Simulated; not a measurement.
# BiBr7Cs5, r2SCAN: a self-consistent calculation at fixed positions

Program: an electronic-structure code (development build), plane waves with its own PAW datasets. The system is an isolated atom, molecule or cluster in a periodic box.

## Input

Lengths are in Å, energies in eV and positions fractional. Keys for the starting density, mixing and convergence are left out.

```yaml
crystal:
  lattice:
    - [14.631355, 0.0, 0.0]
    - [0.0, 15.332022, 0.0]
    - [0.0, 0.0, 15.947329]
  atoms:
    - { symbol: Bi, position: [0.496337, 0.415826568, 0.492067891] }
    - { symbol: Br, position: [0.345464685, 0.43601485, 0.404300295] }
    - { symbol: Br, position: [0.499540712, 0.5733889, 0.550544286] }
    - { symbol: Br, position: [0.598442668, 0.450014771, 0.365208004] }
    - { symbol: Br, position: [0.651119604, 0.36790267, 0.592680443] }
    - { symbol: Br, position: [0.49636642, 0.22996398, 0.44724962] }
    - { symbol: Br, position: [0.3946183, 0.355271914, 0.637078124] }
    - { symbol: Cs, position: [0.449403681, 0.654811495, 0.322930939] }
    - { symbol: Cs, position: [0.549248249, 0.491758315, 0.778908891] }
    - { symbol: Cs, position: [0.240976498, 0.554913698, 0.597370771] }
    - { symbol: Br, position: [0.339908617, 0.77003602, 0.516801254] }
    - { symbol: Cs, position: [0.444425526, 0.311140789, 0.221091109] }
    - { symbol: Cs, position: [0.759023502, 0.581636311, 0.512427291] }
kpoints:
  mp_grid: { grid: [1, 1, 1], shift: [0.0, 0.0, 0.0] }
magnetization:
  spin_polarized: true
scf:
  occupations: { method: methfessel_paxton, width: 0.0121 }
hamiltonian:
  pseudopotentials: { kind: paw }
  xc: r2scan
basis:
  ecutwfc: 500
```

## Result

- Free energy: -60405.3290 eV per cell, -4646.5638 eV per atom (its zero depends on the PAW datasets)
- Energy extrapolated to zero smearing: -60405.3290 eV per cell
- Valence electrons: 109
- k-points at the start of the run: 1
- Spin: collinear
- Total spin moment of the cell: about 1.0 μB

Electrons near each atom are the smooth valence density's integral over a sphere (radii in Å: Bi 1.40, Br 1.40, Cs 1.40). The spheres may overlap, only waves up to 11 Å⁻¹ are summed, and the values aren't ionic charges. The spin moments are the program's own, from other spheres that don't overlap.

| Atom | Electrons | Spin moment, μB |
|---|---|---|
| Bi 1 | 12.75 | 0.00 |
| Br 2 | 6.15 | 0.00 |
| Br 3 | 6.17 | 0.00 |
| Br 4 | 6.17 | 0.00 |
| Br 5 | 6.08 | 0.00 |
| Br 6 | 6.06 | 0.00 |
| Br 7 | 6.08 | 0.00 |
| Cs 8 | 6.66 | 0.01 |
| Cs 9 | 6.66 | 0.02 |
| Cs 10 | 6.66 | 0.00 |
| Br 11 | 6.05 | 0.00 |
| Cs 12 | 6.66 | 0.01 |
| Cs 13 | 6.66 | 0.01 |

Long-wave Fourier components of the smooth valence density, as its integral over the cell times exp(-iG·r), in electrons:

| h k l | d, Å | Re | Im |
|---|---|---|---|
| 0 0 1 | 15.947 | -71.3 | -1.96 |
| 0 1 0 | 15.332 | -69.8 | -14.1 |
| 1 0 0 | 14.631 | -73.9 | -9.83 |
| 0 1 1 | 11.053 | 41.4 | 0.43 |
| 0 1 -1 | 11.053 | 47.7 | 9.14 |
| 1 0 1 | 10.781 | 41.0 | 13.5 |
| 1 0 -1 | 10.781 | 46.6 | -0.97 |
| 1 1 0 | 10.585 | 49.0 | 19.0 |
| 1 -1 0 | 10.585 | 41.1 | -18.5 |
| 1 1 1 | 8.819 | -27.9 | -7.71 |
| 1 1 -1 | 8.819 | -33.9 | -13.0 |
| 1 -1 1 | 8.819 | -20.7 | 8.08 |
| 1 -1 -1 | 8.819 | -19.4 | 13.0 |
| 0 0 2 | 7.974 | 24.7 | -2.11 |

This state isn't known to be the ground state.
